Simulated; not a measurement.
# Ge8Mo4, r2SCAN +U: a self-consistent calculation at fixed positions

Program: an electronic-structure code (development build), plane waves with its own PAW datasets. The cell is a slab in vacuum. It was generated, and needn't be a real material.

## Input

Lengths are in Å, energies in eV and positions fractional. Keys for the starting density, mixing and convergence are left out.

```yaml
crystal:
  lattice:
    - [6.378983, 0.0, 0.0]
    - [-0.159499, -8.300574, 0.0]
    - [0.0, 0.0, 19.00909456]
  atoms:
    - { symbol: Ge, position: [0.862295, 0.070367, 0.53257912] }
    - { symbol: Ge, position: [0.626392, 0.529994, 0.44715439] }
    - { symbol: Ge, position: [0.362535, 0.469966, 0.53736786] }
    - { symbol: Ge, position: [0.137882, 0.964464, 0.44816553] }
    - { symbol: Mo, position: [0.257431, 0.168344, 0.55284561] }
    - { symbol: Mo, position: [0.271919, 0.665238, 0.45866082] }
    - { symbol: Mo, position: [0.785799, 0.330869, 0.54012369] }
    - { symbol: Mo, position: [0.719262, 0.84822, 0.46343952] }
    - { symbol: Ge, position: [0.957137, 0.626457, 0.55117239] }
    - { symbol: Ge, position: [0.561078, 0.133969, 0.45272983] }
    - { symbol: Ge, position: [0.422636, 0.877501, 0.54028374] }
    - { symbol: Ge, position: [0.062241, 0.360162, 0.45468123] }
kpoints:
  mp_grid: { grid: [3, 2, 1], shift: [0.5, 0.5, 0.0] }
magnetization:
  spin_polarized: false
scf:
  occupations: { method: fermi_dirac }
  lower_state_search: "off"
hamiltonian:
  pseudopotentials: { kind: paw }
  xc: r2scan
  hubbard:
    projectors: all-electron-ortho-atomic
    sites: [{ species: Mo, l: d, u_eff: 1.45 }]
efield:
  axis: 3
  dipole_correction: true
basis:
  ecutwfc: 500
```

## Result

- Free energy: -54273.7512 eV per cell, -4522.8126 eV per atom (its zero depends on the PAW datasets)
- Energy extrapolated to zero smearing: -54273.5817 eV per cell
- Valence electrons: 168
- k-points at the start of the run: 3
- Spin: not polarised

Electrons near each atom are the smooth valence density's integral over a sphere (radii in Å: Ge 1.40, Mo 1.40). The spheres may overlap, only waves up to 11 Å⁻¹ are summed, and the values aren't ionic charges.

| Atom | Electrons |
|---|---|
| Ge 1 | 13.53 |
| Ge 2 | 13.03 |
| Ge 3 | 13.26 |
| Ge 4 | 12.94 |
| Mo 5 | 12.52 |
| Mo 6 | 12.77 |
| Mo 7 | 12.84 |
| Mo 8 | 12.64 |
| Ge 9 | 12.74 |
| Ge 10 | 12.94 |
| Ge 11 | 13.15 |
| Ge 12 | 12.99 |

Eigenvalues of the Hubbard occupation matrices (for one spin):

- Mo 5 4d: 0.36 0.49 0.51 0.58 0.72
- Mo 6 4d: 0.40 0.52 0.54 0.59 0.67
- Mo 7 4d: 0.38 0.53 0.55 0.62 0.66
- Mo 8 4d: 0.45 0.47 0.54 0.60 0.63

Long-wave Fourier components of the smooth valence density, as its integral over the cell times exp(-iG·r), in electrons:

| h k l | d, Å | Re | Im |
|---|---|---|---|
| 0 0 1 | 19.009 | -159 | -1.77 |
| 0 0 2 | 9.505 | 135 | 3.06 |
| 0 1 0 | 8.301 | 0.45 | -4.96 |
| 0 1 1 | 7.607 | 3.33 | 3.89 |
| 0 1 -1 | 7.607 | -4.49 | 5.40 |
| 1 0 0 | 6.378 | -1.55 | -3.55 |
| 0 0 3 | 6.336 | -100 | -3.55 |
| 0 1 2 | 6.252 | -6.13 | -2.38 |
| 0 1 -2 | 6.252 | 8.03 | -5.16 |
| 1 0 1 | 6.047 | 2.74 | 5.75 |
| 1 0 -1 | 6.047 | 0.44 | 0.43 |
| 1 0 2 | 5.296 | -3.73 | -6.61 |
| 1 0 -2 | 5.296 | 0.35 | 2.96 |
| 1 -1 0 | 5.105 | -6.16 | 6.84 |

This state isn't known to be the ground state.
